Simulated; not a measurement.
# Cu2F2, PBE with spin-orbit coupling: a self-consistent calculation at fixed positions

Program: an electronic-structure code (development build), plane waves with its own PAW datasets. The cell is strained, with displaced atoms. It was generated, and needn't be a real material.

## Input

Lengths are in Å, energies in eV and positions fractional. Keys for the starting density, mixing and convergence are left out.

```yaml
crystal:
  lattice:
    - [-2.054753, 0.119432, 2.015367]
    - [2.161794, 0.046845, 2.122408]
    - [-0.072587, 4.197854, 0.166277]
  atoms:
    - { symbol: Cu, position: [0.982732, 0.038188, 0.984397], spin: 1, spin_axis: [-0.01728, 0.99907, 0.03957] }
    - { symbol: Cu, position: [0.455359, 0.513912, 0.502787], spin: 1, spin_axis: [-0.01728, 0.99907, 0.03957] }
    - { symbol: F, position: [0.984019, 0.535902, 0.220499] }
    - { symbol: F, position: [0.504754, 0.995896, 0.75006] }
kpoints:
  mp_grid: { grid: [6, 6, 4], shift: [0.5, 0.5, 0.5] }
magnetization:
  noncollinear: true
  spin_orbit: true
scf:
  occupations: { method: gaussian, width: 0.0329 }
hamiltonian:
  pseudopotentials: { kind: paw_fr }
  xc: pbe
basis:
  ecutwfc: 420
```

## Result

- Free energy: -14861.6805 eV per cell, -3715.4201 eV per atom (its zero depends on the PAW datasets)
- Energy extrapolated to zero smearing: -14861.6802 eV per cell
- Valence electrons: 52
- k-points at the start of the run: 144
- Spin: spinor wavefunctions, with every site's spin moment under 0.01 μB

Electrons near each atom are the smooth valence density's integral over a sphere (radii in Å: Cu 1.40, F 0.96). The spheres may overlap, only waves up to 11 Å⁻¹ are summed, and the values aren't ionic charges.

| Atom | Electrons |
|---|---|
| Cu 1 | 20.55 |
| Cu 2 | 19.75 |
| F 3 | 6.91 |
| F 4 | 6.98 |

Long-wave Fourier components of the smooth valence density, as its integral over the cell times exp(-iG·r), in electrons:

| h k l | d, Å | Re | Im |
|---|---|---|---|
| 0 0 1 | 4.186 | 1.04 | 2.00 |
| 0 1 0 | 3.028 | -0.25 | -0.87 |
| 1 0 0 | 2.870 | 0.48 | -1.74 |
| 0 1 1 | 2.492 | 26.5 | 6.29 |
| 1 0 1 | 2.463 | 27.0 | -3.15 |
| 0 1 -1 | 2.416 | 23.7 | -14.2 |
| 1 0 -1 | 2.282 | 25.2 | 12.8 |
| 1 -1 0 | 2.105 | 14.2 | 7.30 |
| 0 0 2 | 2.093 | 15.5 | 0.37 |
| 1 1 0 | 2.062 | 15.0 | 1.25 |
| 1 1 1 | 1.912 | -0.08 | -2.33 |
| 1 -1 1 | 1.910 | -2.51 | 0.49 |
| 1 -1 -1 | 1.853 | 1.19 | -1.35 |
| 1 1 -1 | 1.793 | -1.11 | -4.40 |

This state isn't known to be the ground state.
